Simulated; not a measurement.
# Rh4B4H16, a composed functional: a self-consistent calculation at fixed positions

Program: an electronic-structure code (development build), plane waves with its own PAW datasets. The cell is disordered. It was generated, and needn't be a real material.

## Input

Lengths are in Å, energies in eV and positions fractional. Keys for the starting density, mixing and convergence are left out.

```yaml
crystal:
  lattice:
    - [5.807192, 5.024385, -0.391621]
    - [-2.014127, 5.58498, 0.495541]
    - [-0.85145, -0.288001, 6.064475]
  atoms:
    - { symbol: Rh, position: [0.607332, 0.606651, 0.139924] }
    - { symbol: Rh, position: [0.070588, 0.562959, 0.371975] }
    - { symbol: Rh, position: [0.035442, 0.056509, 0.559196] }
    - { symbol: Rh, position: [0.429683, 0.039946, 0.425749] }
    - { symbol: B, position: [0.122603, 0.653766, 0.929353] }
    - { symbol: B, position: [0.789424, 0.966615, 0.814791] }
    - { symbol: B, position: [0.961616, 0.276437, 0.0722] }
    - { symbol: B, position: [0.564789, 0.167101, 0.056112] }
    - { symbol: H, position: [0.637804, 0.752035, 0.769496] }
    - { symbol: H, position: [0.861465, 0.609786, 0.865372] }
    - { symbol: H, position: [0.284031, 0.84243, 0.893866] }
    - { symbol: H, position: [0.787776, 0.866686, 0.125192] }
    - { symbol: H, position: [0.373015, 0.76338, 0.692918] }
    - { symbol: H, position: [0.20845, 0.298111, 0.051516] }
    - { symbol: H, position: [0.652096, 0.328059, 0.83248] }
    - { symbol: H, position: [0.851252, 0.476138, 0.575783] }
    - { symbol: H, position: [0.536205, 0.504565, 0.610695] }
    - { symbol: H, position: [0.831681, 0.309191, 0.763092] }
    - { symbol: H, position: [0.494329, 0.245806, 0.730539] }
    - { symbol: H, position: [0.745729, 0.999659, 0.400543] }
    - { symbol: H, position: [0.410422, 0.494029, 0.385944] }
    - { symbol: H, position: [0.285245, 0.349574, 0.749652] }
    - { symbol: H, position: [0.951052, 0.954833, 0.118899] }
    - { symbol: H, position: [0.699575, 0.331345, 0.499678] }
kpoints:
  mp_grid: { grid: [3, 4, 3], shift: [0.0, 0.0, 0.5] }
magnetization:
  spin_polarized: false
scf:
  occupations: { method: cold, width: 0.0143 }
  lower_state_search: "off"
hamiltonian:
  pseudopotentials: { kind: paw }
  xc: { exchange: slater, correlation: pbe }
basis:
  ecutwfc: 420
```

## Result

- Free energy: -25698.8580 eV per cell, -1070.7857 eV per atom (its zero depends on the PAW datasets)
- Energy extrapolated to zero smearing: -25698.8581 eV per cell
- Valence electrons: 96
- k-points at the start of the run: 19
- Spin: not polarised

Electrons near each atom are the smooth valence density's integral over a sphere (radii in Å: Rh 1.40, B 1.15, H 0.66). The spheres may overlap, only waves up to 11 Å⁻¹ are summed, and the values aren't ionic charges.

| Atom | Electrons |
|---|---|
| Rh 1 | 15.62 |
| Rh 2 | 15.62 |
| Rh 3 | 15.63 |
| Rh 4 | 15.61 |
| B 5 | 1.92 |
| B 6 | 2.03 |
| B 7 | 1.96 |
| B 8 | 1.97 |
| H 9 | 0.42 |
| H 10 | 0.44 |
| H 11 | 0.43 |
| H 12 | 0.46 |
| H 13 | 0.41 |
| H 14 | 0.42 |
| H 15 | 0.48 |
| H 16 | 0.42 |
| H 17 | 0.44 |
| H 18 | 0.47 |
| H 19 | 0.45 |
| H 20 | 0.40 |
| H 21 | 0.40 |
| H 22 | 0.41 |
| H 23 | 0.44 |
| H 24 | 0.40 |

Long-wave Fourier components of the smooth valence density, as its integral over the cell times exp(-iG·r), in electrons:

| h k l | d, Å | Re | Im |
|---|---|---|---|
| 1 0 0 | 6.998 | 3.48 | -1.87 |
| 0 0 1 | 5.942 | -20.9 | -17.7 |
| 0 1 0 | 5.499 | 2.38 | 3.23 |
| 1 1 0 | 5.430 | -6.52 | -9.25 |
| 1 0 -1 | 5.157 | -13.7 | 8.94 |
| 0 1 1 | 4.413 | -10.5 | 22.6 |
| 1 0 1 | 4.086 | -12.8 | 24.1 |
| 1 1 -1 | 4.045 | 9.05 | -17.5 |
| 1 1 1 | 3.974 | 6.05 | 10.5 |
| 0 1 -1 | 3.741 | -26.0 | -5.32 |
| 1 -1 0 | 3.699 | 1.15 | -4.48 |
| 2 1 0 | 3.637 | 18.2 | 19.4 |
| 1 -1 -1 | 3.531 | 13.9 | -1.32 |
| 2 0 0 | 3.499 | 27.1 | -15.8 |

This state isn't known to be the ground state.
